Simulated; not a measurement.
# Ge2Cu4Mg2Se8, PBE: a self-consistent calculation at fixed positions

Program: an electronic-structure code (development build), plane waves with its own PAW datasets. The cell is a known structure type with other elements put in, then strained and with its atoms displaced. It was generated, and needn't be a real material.

## Input

Lengths are in Å, energies in eV and positions fractional. Keys for the starting density, mixing and convergence are left out.

```yaml
crystal:
  lattice:
    - [8.092785, 0.156807, -0.002506]
    - [0.134015, 6.931378, -0.206105]
    - [-0.00205, -0.197312, 6.902367]
  atoms:
    - { symbol: Ge, position: [0.994081, 0.319307, 0.017418] }
    - { symbol: Ge, position: [0.495369, 0.666523, 0.497098] }
    - { symbol: Cu, position: [0.267225, 0.173072, 0.490182] }
    - { symbol: Cu, position: [0.248419, 0.82972, 0.981493] }
    - { symbol: Cu, position: [0.769089, 0.168825, 0.505861] }
    - { symbol: Cu, position: [0.762554, 0.821656, 0.995877] }
    - { symbol: Mg, position: [0.999887, 0.65031, 0.514991] }
    - { symbol: Mg, position: [0.513052, 0.370313, 0.998141] }
    - { symbol: Se, position: [0.241541, 0.157206, 0.113385] }
    - { symbol: Se, position: [0.282436, 0.844321, 0.596841] }
    - { symbol: Se, position: [0.772958, 0.139261, 0.145742] }
    - { symbol: Se, position: [0.725274, 0.83868, 0.639242] }
    - { symbol: Se, position: [0.995651, 0.300821, 0.638124] }
    - { symbol: Se, position: [0.518375, 0.709083, 0.168275] }
    - { symbol: Se, position: [0.995426, 0.656555, 0.110807] }
    - { symbol: Se, position: [0.501948, 0.375293, 0.619554] }
kpoints:
  mp_grid: { grid: [3, 3, 3], shift: [0.0, 0.5, 0.5] }
magnetization:
  spin_polarized: false
scf:
  occupations: { method: fermi_dirac }
  lower_state_search: "off"
hamiltonian:
  pseudopotentials: { kind: paw }
  xc: pbe
basis:
  ecutwfc: 420
```

## Result

- Free energy: -82696.9954 eV per cell, -5168.5622 eV per atom (its zero depends on the PAW datasets)
- Energy extrapolated to zero smearing: -82696.9908 eV per cell
- Valence electrons: 252
- k-points at the start of the run: 14
- Spin: not polarised

Electrons near each atom are the smooth valence density's integral over a sphere (radii in Å: Ge 1.40, Cu 1.40, Mg 1.40, Se 1.40). The spheres may overlap, only waves up to 11 Å⁻¹ are summed, and the values aren't ionic charges.

| Atom | Electrons |
|---|---|
| Ge 1 | 12.96 |
| Ge 2 | 13.46 |
| Cu 3 | 18.40 |
| Cu 4 | 18.33 |
| Cu 5 | 18.55 |
| Cu 6 | 18.63 |
| Mg 7 | 8.81 |
| Mg 8 | 8.85 |
| Se 9 | 15.10 |
| Se 10 | 15.26 |
| Se 11 | 15.09 |
| Se 12 | 15.10 |
| Se 13 | 15.11 |
| Se 14 | 15.18 |
| Se 15 | 15.11 |
| Se 16 | 15.19 |

Long-wave Fourier components of the smooth valence density, as its integral over the cell times exp(-iG·r), in electrons:

| h k l | d, Å | Re | Im |
|---|---|---|---|
| 1 0 0 | 8.088 | -0.45 | 3.55 |
| 0 1 0 | 6.919 | 16.8 | 3.82 |
| 0 0 1 | 6.894 | -3.31 | -1.12 |
| 1 1 0 | 5.361 | 0.66 | -19.5 |
| 1 0 1 | 5.249 | 19.0 | 1.25 |
| 1 0 -1 | 5.244 | 18.6 | 3.69 |
| 1 -1 0 | 5.160 | 5.05 | 17.4 |
| 0 1 -1 | 5.032 | 1.77 | 28.2 |
| 0 1 1 | 4.747 | 1.97 | 22.4 |
| 1 1 -1 | 4.326 | -8.34 | 0.96 |
| 1 -1 1 | 4.221 | 1.94 | -5.57 |
| 1 1 1 | 4.144 | -10.6 | 7.89 |
| 1 -1 -1 | 4.046 | -1.83 | -7.05 |
| 2 0 0 | 4.044 | -24.5 | 11.4 |

This state isn't known to be the ground state.
